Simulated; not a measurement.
# Se2KCr, a composed functional: a self-consistent calculation at fixed positions

Program: an electronic-structure code (development build), plane waves with its own PAW datasets. The cell is a known structure type with other elements put in, then strained and with its atoms displaced. It was generated, and needn't be a real material.

## Input

Lengths are in Å, energies in eV and positions fractional. Keys for the starting density, mixing and convergence are left out.

```yaml
crystal:
  lattice:
    - [3.918063, 0.127545, 0.098118]
    - [-1.848574, 3.140558, -0.077313]
    - [0.117643, -2.19982, 7.251593]
  atoms:
    - { symbol: Se, position: [0.284143, 0.547434, 0.827046] }
    - { symbol: Se, position: [0.731404, 0.447138, 0.169721] }
    - { symbol: K, position: [0.503362, 0.98505, 0.492793] }
    - { symbol: Cr, position: [0.011238, 0.006576, 2.0e-05], spin: 3.0 }
kpoints:
  mp_grid: { grid: [5, 6, 3], shift: [0, 0, 0] }
magnetization:
  spin_polarized: true
scf:
  occupations: { method: fermi_dirac }
hamiltonian:
  pseudopotentials: { kind: paw }
  xc: { exchange: pbesol, correlation: pbesol, exx: { coeff: 0.167 } }
basis:
  ecutwfc: 420
```

## Result

- Free energy: -15745.9968 eV per cell, -3936.4992 eV per atom (its zero depends on the PAW datasets)
- Energy extrapolated to zero smearing: -15745.9968 eV per cell
- Valence electrons: 55
- k-points at the start of the run: 46
- Spin: collinear
- Total spin moment of the cell: about 3.0 μB

Electrons near each atom are the smooth valence density's integral over a sphere (radii in Å: Se 1.40, K 1.40, Cr 1.40). The spheres may overlap, only waves up to 11 Å⁻¹ are summed, and the values aren't ionic charges. The spin moments are the program's own, from other spheres that don't overlap.

| Atom | Electrons | Spin moment, μB |
|---|---|---|
| Se 1 | 15.18 | -0.10 |
| Se 2 | 15.20 | -0.10 |
| K 3 | 7.88 | -0.01 |
| Cr 4 | 13.33 | 2.90 |

Long-wave Fourier components of the smooth valence density, as its integral over the cell times exp(-iG·r), in electrons:

| h k l | d, Å | Re | Im |
|---|---|---|---|
| 0 0 1 | 7.225 | 19.1 | -0.21 |
| 0 0 2 | 3.612 | 2.66 | 0.25 |
| 1 0 0 | 3.416 | 0.57 | -0.40 |
| 1 0 -1 | 3.246 | -6.57 | 0.23 |
| 1 -1 0 | 3.178 | 1.06 | 0.54 |
| 0 1 -1 | 3.174 | 0.32 | -0.69 |
| 1 -1 1 | 3.150 | -6.34 | 0.54 |
| 0 1 0 | 3.051 | -6.49 | -0.27 |
| 1 0 1 | 2.951 | 31.3 | -1.20 |
| 0 1 -2 | 2.779 | 29.8 | -0.40 |
| 1 -1 -1 | 2.716 | 29.5 | -2.22 |
| 1 -1 2 | 2.664 | -10.8 | 0.54 |
| 1 0 -2 | 2.649 | -10.5 | 0.90 |
| 0 1 1 | 2.549 | -9.92 | -1.32 |

This state isn't known to be the ground state.
